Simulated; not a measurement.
# Er4As4Te4O4YClBi2, PBE: a self-consistent calculation at fixed positions

Program: an electronic-structure code (development build), plane waves with its own PAW datasets. The cell is a stack of two films. It was generated, and needn't be a real material.

## Input

Lengths are in Å, energies in eV and positions fractional. Keys for the starting density, mixing and convergence are left out.

```yaml
crystal:
  lattice:
    - [3.875081, -0.016293, -0.009007]
    - [-0.038654, 8.975502, -0.051239]
    - [-0.027547, -0.066056, 11.896397]
  atoms:
    - { symbol: Er, position: [0.54025, 0.658504, 0.147768] }
    - { symbol: Er, position: [0.066489, 0.156532, 0.183756] }
    - { symbol: Er, position: [0.557382, 0.476245, 0.481789] }
    - { symbol: Er, position: [0.055462, 0.983378, 0.505777] }
    - { symbol: As, position: [0.583197, 0.355571, 0.062265] }
    - { symbol: As, position: [0.069183, 0.861993, 0.26776] }
    - { symbol: As, position: [0.564219, 0.782156, 0.395214] }
    - { symbol: As, position: [0.053206, 0.281158, 0.595276] }
    - { symbol: Te, position: [0.552944, 0.971058, 0.055484] }
    - { symbol: Te, position: [0.062091, 0.462717, 0.272744] }
    - { symbol: Te, position: [0.562316, 0.15893, 0.391277] }
    - { symbol: Te, position: [0.061138, 0.664721, 0.607937] }
    - { symbol: O, position: [0.64536, 0.827519, 0.910161] }
    - { symbol: O, position: [0.122156, 0.827954, 0.758297] }
    - { symbol: O, position: [0.634012, 0.135341, 0.905137] }
    - { symbol: O, position: [0.135178, 0.138769, 0.755689] }
    - { symbol: "Y", position: [0.63468, 0.991665, 0.75304] }
    - { symbol: Cl, position: [0.628468, 0.475245, 0.750113] }
    - { symbol: Bi, position: [0.1353, 0.699035, 0.906817] }
    - { symbol: Bi, position: [0.125551, 0.250781, 0.909104] }
kpoints:
  mp_grid: { grid: [5, 2, 2], shift: [0.0, 0.5, 0.5] }
magnetization:
  spin_polarized: false
scf:
  occupations: { method: fermi_dirac }
  lower_state_search: "off"
hamiltonian:
  pseudopotentials: { kind: paw }
  xc: pbe
basis:
  ecutwfc: 420
```

## Result

- Free energy: -127685.3077 eV per cell, -6384.2654 eV per atom (its zero depends on the PAW datasets)
- Energy extrapolated to zero smearing: -127684.2182 eV per cell
- Valence electrons: 284
- k-points at the start of the run: 10
- Spin: not polarised

Electrons near each atom are the smooth valence density's integral over a sphere (radii in Å: Er 1.40, As 1.40, Te 1.40, O 0.95, Y 1.40, Cl 1.28, Bi 1.40). The spheres may overlap, only waves up to 11 Å⁻¹ are summed, and the values aren't ionic charges.

| Atom | Electrons |
|---|---|
| Er 1 | 20.09 |
| Er 2 | 20.14 |
| Er 3 | 20.09 |
| Er 4 | 20.19 |
| As 5 | 14.08 |
| As 6 | 14.12 |
| As 7 | 14.07 |
| As 8 | 13.84 |
| Te 9 | 14.17 |
| Te 10 | 14.22 |
| Te 11 | 14.26 |
| Te 12 | 14.12 |
| O 13 | 5.69 |
| O 14 | 5.66 |
| O 15 | 5.74 |
| O 16 | 5.69 |
| Y 17 | 8.94 |
| Cl 18 | 6.15 |
| Bi 19 | 12.79 |
| Bi 20 | 12.95 |

Long-wave Fourier components of the smooth valence density, as its integral over the cell times exp(-iG·r), in electrons:

| h k l | d, Å | Re | Im |
|---|---|---|---|
| 0 0 1 | 11.896 | -9.97 | -28.6 |
| 0 1 0 | 8.975 | 13.5 | -1.49 |
| 0 1 -1 | 7.204 | 4.14 | -6.72 |
| 0 1 1 | 7.126 | 8.14 | -0.88 |
| 0 0 2 | 5.948 | 16.0 | -6.60 |
| 0 1 -2 | 4.984 | 2.04 | -21.7 |
| 0 1 2 | 4.932 | -8.53 | 5.20 |
| 0 2 0 | 4.487 | -10.5 | -7.83 |
| 0 2 -1 | 4.214 | -25.1 | -3.52 |
| 0 2 1 | 4.183 | -27.8 | -13.2 |
| 0 0 3 | 3.965 | -35.1 | 4.91 |
| 1 0 0 | 3.875 | 6.02 | -6.89 |
| 1 0 -1 | 3.689 | -25.0 | -13.2 |
| 1 0 1 | 3.679 | -14.8 | 19.8 |

This state isn't known to be the ground state.
